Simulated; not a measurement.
# Co2F8, r2SCAN: a self-consistent calculation at fixed positions

Program: an electronic-structure code (development build), plane waves with its own PAW datasets. The cell is a known structure type with other elements put in, at an estimated volume. It was generated, and needn't be a real material.

## Input

Lengths are in Å, energies in eV and positions fractional. Keys for the starting density, mixing and convergence are left out.

```yaml
crystal:
  lattice:
    - [0.0, 3.764232, 0.0]
    - [3.764232, 0.0, 0.0]
    - [3.764232, 3.764232, -7.370458]
  atoms:
    - { symbol: Co, position: [0.0, 0.0, 0.0], spin: 3.0 }
    - { symbol: Co, position: [0.0, 0.0, 0.5], spin: 3.0 }
    - { symbol: F, position: [0.237, 0.237, 0.263] }
    - { symbol: F, position: [0.237, 0.237, 0.763] }
    - { symbol: F, position: [0.763, 0.763, 0.237] }
    - { symbol: F, position: [0.763, 0.763, 0.737] }
    - { symbol: F, position: [0.5, 0.0, 0.0] }
    - { symbol: F, position: [0.5, 0.0, 0.5] }
    - { symbol: F, position: [0.0, 0.5, 0.0] }
    - { symbol: F, position: [0.0, 0.5, 0.5] }
kpoints:
  mp_grid: { grid: [5, 5, 3], shift: [0.5, 0.5, 0.5] }
magnetization:
  spin_polarized: true
scf:
  occupations: { method: fermi_dirac }
hamiltonian:
  pseudopotentials: { kind: paw }
  xc: r2scan
basis:
  ecutwfc: 500
```

## Result

- Free energy: -16735.3809 eV per cell, -1673.5381 eV per atom (its zero depends on the PAW datasets)
- Energy extrapolated to zero smearing: -16735.3497 eV per cell
- Valence electrons: 90
- k-points at the start of the run: 38 (the crystal's symmetry wasn't imposed)
- Spin: collinear
- Total spin moment of the cell: about 0.0 μB

Electrons near each atom are the smooth valence density's integral over a sphere (radii in Å: Co 1.39, F 0.96). The spheres may overlap, only waves up to 11 Å⁻¹ are summed, and the values aren't ionic charges. The spin moments are the program's own, from other spheres that don't overlap.

| Atom | Electrons | Spin moment, μB |
|---|---|---|
| Co 1 | 18.01 | -2.29 |
| Co 2 | 18.02 | 2.29 |
| F 3 | 6.65 | 0.19 |
| F 4 | 6.65 | -0.19 |
| F 5 | 6.65 | -0.19 |
| F 6 | 6.65 | 0.19 |
| F 7 | 6.74 | -0.05 |
| F 8 | 6.74 | 0.05 |
| F 9 | 6.74 | -0.05 |
| F 10 | 6.74 | 0.05 |

Long-wave Fourier components of the smooth valence density, as its integral over the cell times exp(-iG·r), in electrons:

| h k l | d, Å | Re | Im |
|---|---|---|---|
| 0 0 2 | 3.685 | 26.9 | 0.00 |
| 0 1 0 | 3.352 | 27.4 | 0.00 |
| 0 1 2 | 3.352 | 27.4 | 0.00 |
| 1 0 0 | 3.352 | 27.4 | 0.00 |
| 1 0 2 | 3.352 | 27.4 | 0.00 |
| 1 1 2 | 2.662 | 22.6 | 0.00 |
| 1 -1 0 | 2.662 | 22.6 | 0.00 |
| 1 1 0 | 2.158 | -14.0 | 0.00 |
| 1 1 4 | 2.158 | -14.0 | 0.00 |
| 1 -1 2 | 2.158 | -14.0 | 0.00 |
| 1 -1 -2 | 2.158 | -14.0 | 0.00 |
| 0 1 4 | 2.057 | 15.2 | 0.00 |
| 0 1 -2 | 2.057 | 15.2 | 0.00 |
| 1 0 4 | 2.057 | 15.2 | 0.00 |

This state isn't known to be the ground state.
